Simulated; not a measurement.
# Rb3Br6Sc, r2SCAN: a self-consistent calculation at fixed positions

Program: an electronic-structure code (development build), plane waves with its own PAW datasets. The cell is a known structure type with other elements put in, then strained and with its atoms displaced. It was generated, and needn't be a real material.

## Input

Lengths are in Å, energies in eV and positions fractional. Keys for the starting density, mixing and convergence are left out.

```yaml
crystal:
  lattice:
    - [-0.095097, 5.154037, 5.349567]
    - [5.22589, -0.142273, 5.396743]
    - [5.253424, 5.228747, -0.169807]
  atoms:
    - { symbol: Rb, position: [0.270249, 0.278761, 0.22887] }
    - { symbol: Rb, position: [0.71538, 0.788285, 0.765361] }
    - { symbol: Rb, position: [0.505896, 0.498087, 0.473978] }
    - { symbol: Br, position: [0.266603, 0.753688, 0.766659] }
    - { symbol: Br, position: [0.741256, 0.240084, 0.77288] }
    - { symbol: Br, position: [0.794511, 0.225623, 0.208826] }
    - { symbol: Br, position: [0.236408, 0.759304, 0.241424] }
    - { symbol: Br, position: [0.80915, 0.738263, 0.266973] }
    - { symbol: Br, position: [0.156513, 0.277818, 0.799861] }
    - { symbol: Sc, position: [0.971297, 0.048382, 0.957296] }
kpoints:
  mp_grid: { grid: [3, 3, 3], shift: [0.0, 0.0, 0.5] }
magnetization:
  spin_polarized: false
scf:
  occupations: { method: fermi_dirac }
  lower_state_search: "off"
hamiltonian:
  pseudopotentials: { kind: paw }
  xc: r2scan
basis:
  ecutwfc: 500
```

## Result

- Free energy: -28747.1700 eV per cell, -2874.7170 eV per atom (its zero depends on the PAW datasets)
- Energy extrapolated to zero smearing: -28747.1700 eV per cell
- Valence electrons: 80
- k-points at the start of the run: 14
- Spin: not polarised

Electrons near each atom are the smooth valence density's integral over a sphere (radii in Å: Rb 1.40, Br 1.40, Sc 1.40). The spheres may overlap, only waves up to 11 Å⁻¹ are summed, and the values aren't ionic charges.

| Atom | Electrons |
|---|---|
| Rb 1 | 7.44 |
| Rb 2 | 7.44 |
| Rb 3 | 7.68 |
| Br 4 | 6.19 |
| Br 5 | 6.38 |
| Br 6 | 6.33 |
| Br 7 | 6.23 |
| Br 8 | 6.18 |
| Br 9 | 6.30 |
| Sc 10 | 10.24 |

Long-wave Fourier components of the smooth valence density, as its integral over the cell times exp(-iG·r), in electrons:

| h k l | d, Å | Re | Im |
|---|---|---|---|
| 0 0 1 | 6.259 | 7.82 | 0.97 |
| 0 1 0 | 6.221 | 2.29 | -2.53 |
| 1 0 0 | 6.148 | 5.88 | 2.08 |
| 1 1 1 | 6.003 | 7.89 | -0.28 |
| 1 1 0 | 5.454 | 14.0 | -0.27 |
| 0 1 1 | 5.286 | 13.1 | -1.24 |
| 1 0 1 | 5.259 | 11.2 | 1.31 |
| 0 1 -1 | 3.865 | 13.9 | -9.24 |
| 1 0 -1 | 3.840 | 17.0 | -0.58 |
| 1 -1 0 | 3.753 | 12.6 | 8.38 |
| 1 2 1 | 3.752 | 14.8 | -2.40 |
| 2 1 1 | 3.711 | 16.2 | -0.55 |
| 1 1 2 | 3.703 | 14.1 | 0.34 |
| 1 1 -1 | 3.323 | -1.43 | -2.28 |

This state isn't known to be the ground state.
